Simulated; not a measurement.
# Mo10Ge4Hg2, r2SCAN: a self-consistent calculation at fixed positions

Program: an electronic-structure code (development build), plane waves with its own PAW datasets. The cell is a known structure type with other elements put in, then strained and with its atoms displaced. It was generated, and needn't be a real material.

## Input

Lengths are in Å, energies in eV and positions fractional. Keys for the starting density, mixing and convergence are left out.

```yaml
crystal:
  lattice:
    - [-0.073004, 6.56927, -0.03608]
    - [6.492002, -0.073004, 0.02111]
    - [3.190095, 3.281298, -6.008135]
  atoms:
    - { symbol: Mo, position: [0.797576, 0.31004, 0.72489] }
    - { symbol: Mo, position: [0.312935, 0.469119, 0.728431] }
    - { symbol: Mo, position: [0.478373, 0.976182, 0.722912] }
    - { symbol: Mo, position: [0.984426, 0.810293, 0.723656] }
    - { symbol: Mo, position: [0.708642, 0.524648, 0.272498] }
    - { symbol: Mo, position: [0.194307, 0.703376, 0.274883] }
    - { symbol: Mo, position: [0.021648, 0.195254, 0.278006] }
    - { symbol: Mo, position: [0.531051, 0.022213, 0.279338] }
    - { symbol: Mo, position: [0.003039, 0.013674, 0.993888] }
    - { symbol: Mo, position: [0.484374, 0.49473, 0.008405] }
    - { symbol: Ge, position: [0.881037, 0.385525, 0.993704] }
    - { symbol: Ge, position: [0.375032, 0.137645, 0.99672] }
    - { symbol: Ge, position: [0.119512, 0.630201, 0.998406] }
    - { symbol: Ge, position: [0.619531, 0.861849, 0.00465] }
    - { symbol: Hg, position: [0.259014, 0.25261, 0.500658] }
    - { symbol: Hg, position: [0.737859, 0.74246, 0.507722] }
kpoints:
  mp_grid: { grid: [3, 3, 3], shift: [0.0, 0.0, 0.0] }
magnetization:
  spin_polarized: false
scf:
  occupations: { method: gaussian, width: 0.0625 }
  lower_state_search: "off"
hamiltonian:
  pseudopotentials: { kind: paw }
  xc: r2scan
basis:
  ecutwfc: 500
```

## Result

- Free energy: -94536.2804 eV per cell, -5908.5175 eV per atom (its zero depends on the PAW datasets)
- Energy extrapolated to zero smearing: -94536.2675 eV per cell
- Valence electrons: 236
- k-points at the start of the run: 14
- Spin: not polarised

Electrons near each atom are the smooth valence density's integral over a sphere (radii in Å: Mo 1.40, Ge 1.40, Hg 1.40). The spheres may overlap, only waves up to 11 Å⁻¹ are summed, and the values aren't ionic charges.

| Atom | Electrons |
|---|---|
| Mo 1 | 12.64 |
| Mo 2 | 12.77 |
| Mo 3 | 12.66 |
| Mo 4 | 12.67 |
| Mo 5 | 12.73 |
| Mo 6 | 12.63 |
| Mo 7 | 12.65 |
| Mo 8 | 12.62 |
| Mo 9 | 12.82 |
| Mo 10 | 12.86 |
| Ge 11 | 14.02 |
| Ge 12 | 14.02 |
| Ge 13 | 14.07 |
| Ge 14 | 13.89 |
| Hg 15 | 19.02 |
| Hg 16 | 19.06 |

Long-wave Fourier components of the smooth valence density, as its integral over the cell times exp(-iG·r), in electrons:

| h k l | d, Å | Re | Im |
|---|---|---|---|
| 0 0 1 | 6.000 | 23.4 | 1.33 |
| 1 0 1 | 5.788 | 3.15 | -2.52 |
| 1 0 0 | 5.735 | -1.82 | -0.79 |
| 0 1 0 | 5.724 | -2.21 | -0.65 |
| 0 1 1 | 5.694 | -0.88 | -0.24 |
| 1 -1 0 | 4.669 | 9.14 | -1.51 |
| 1 1 1 | 4.566 | 6.80 | 1.29 |
| 1 -1 1 | 3.707 | -25.7 | 2.03 |
| 1 -1 -1 | 3.663 | -28.2 | -0.94 |
| 1 1 2 | 3.639 | -31.0 | 0.04 |
| 1 1 0 | 3.628 | -28.4 | -0.93 |
| 1 0 2 | 3.433 | 0.13 | 0.90 |
| 0 1 -1 | 3.415 | -2.16 | -0.14 |
| 1 0 -1 | 3.400 | 1.79 | -1.06 |

This state isn't known to be the ground state.
